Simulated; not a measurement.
# RbF3V, PBE with spin-orbit coupling: a self-consistent calculation at fixed positions

Program: an electronic-structure code (development build), plane waves with its own PAW datasets. The cell is strained, with displaced atoms. It was generated, and needn't be a real material.

## Input

Lengths are in Å, energies in eV and positions fractional. Keys for the starting density, mixing and convergence are left out.

```yaml
crystal:
  lattice:
    - [4.234788, 0.081167, 0.034004]
    - [0.081167, 4.132039, 0.046666]
    - [0.034004, 0.046666, 3.945011]
  atoms:
    - { symbol: Rb, position: [0.951267, 0.996446, 0.033041] }
    - { symbol: F, position: [0.526726, 0.526194, 0.97858] }
    - { symbol: F, position: [0.038491, 0.599002, 0.504938] }
    - { symbol: F, position: [0.483673, 0.015099, 0.498676] }
    - { symbol: V, position: [0.471109, 0.43855, 0.468694], spin: 2, spin_axis: [0.00862, 0.01183, 0.99989] }
kpoints:
  mp_grid: { grid: [4, 4, 5], shift: [0.0, 0.0, 0.0] }
magnetization:
  noncollinear: true
  spin_orbit: true
scf:
  occupations: { method: methfessel_paxton, width: 0.1098 }
hamiltonian:
  pseudopotentials: { kind: paw_fr }
  xc: pbe
basis:
  ecutwfc: 420
```

## Result

- Free energy: -8608.4822 eV per cell, -1721.6964 eV per atom (its zero depends on the PAW datasets)
- Energy extrapolated to zero smearing: -8608.4823 eV per cell
- Valence electrons: 43
- k-points at the start of the run: 80
- Spin: spinor wavefunctions
- Total spin moment of the cell: about (0.0, 0.0, 3.0) μB

Electrons near each atom are the smooth valence density's integral over a sphere (radii in Å: Rb 1.40, F 0.96, V 1.40). The spheres may overlap, only waves up to 11 Å⁻¹ are summed, and the values aren't ionic charges. The spin moments are the program's own, under a smooth weight round each atom that overlaps its neighbours', so an atom can show some of a neighbour's spin and they needn't add up to the total.

| Atom | Electrons | Spin moment (x, y, z), μB |
|---|---|---|
| Rb 1 | 7.54 | 0.00, 0.00, 0.01 |
| F 2 | 6.76 | 0.00, 0.00, 0.27 |
| F 3 | 6.75 | 0.00, 0.00, 0.20 |
| F 4 | 6.82 | 0.00, 0.00, 0.35 |
| V 5 | 13.01 | 0.02, 0.03, 2.36 |

Long-wave Fourier components of the smooth valence density, as its integral over the cell times exp(-iG·r), in electrons:

| h k l | d, Å | Re | Im |
|---|---|---|---|
| 1 0 0 | 4.232 | -10.6 | -1.18 |
| 0 1 0 | 4.129 | -8.51 | 0.44 |
| 0 0 1 | 3.944 | -10.3 | -2.09 |
| 1 1 0 | 3.014 | 7.15 | 8.30 |
| 1 0 1 | 2.909 | 6.38 | 5.73 |
| 1 -1 0 | 2.900 | 7.02 | -3.67 |
| 0 1 1 | 2.885 | 4.25 | 1.13 |
| 1 0 -1 | 2.862 | 6.56 | 5.06 |
| 0 1 -1 | 2.820 | 5.73 | 1.53 |
| 1 1 1 | 2.428 | 10.4 | -9.26 |
| 1 1 -1 | 2.363 | 8.00 | -6.76 |
| 1 -1 -1 | 2.342 | 9.46 | 6.19 |
| 1 -1 1 | 2.331 | 9.27 | 3.42 |
| 2 0 0 | 2.116 | 19.5 | 0.92 |

This state isn't known to be the ground state.
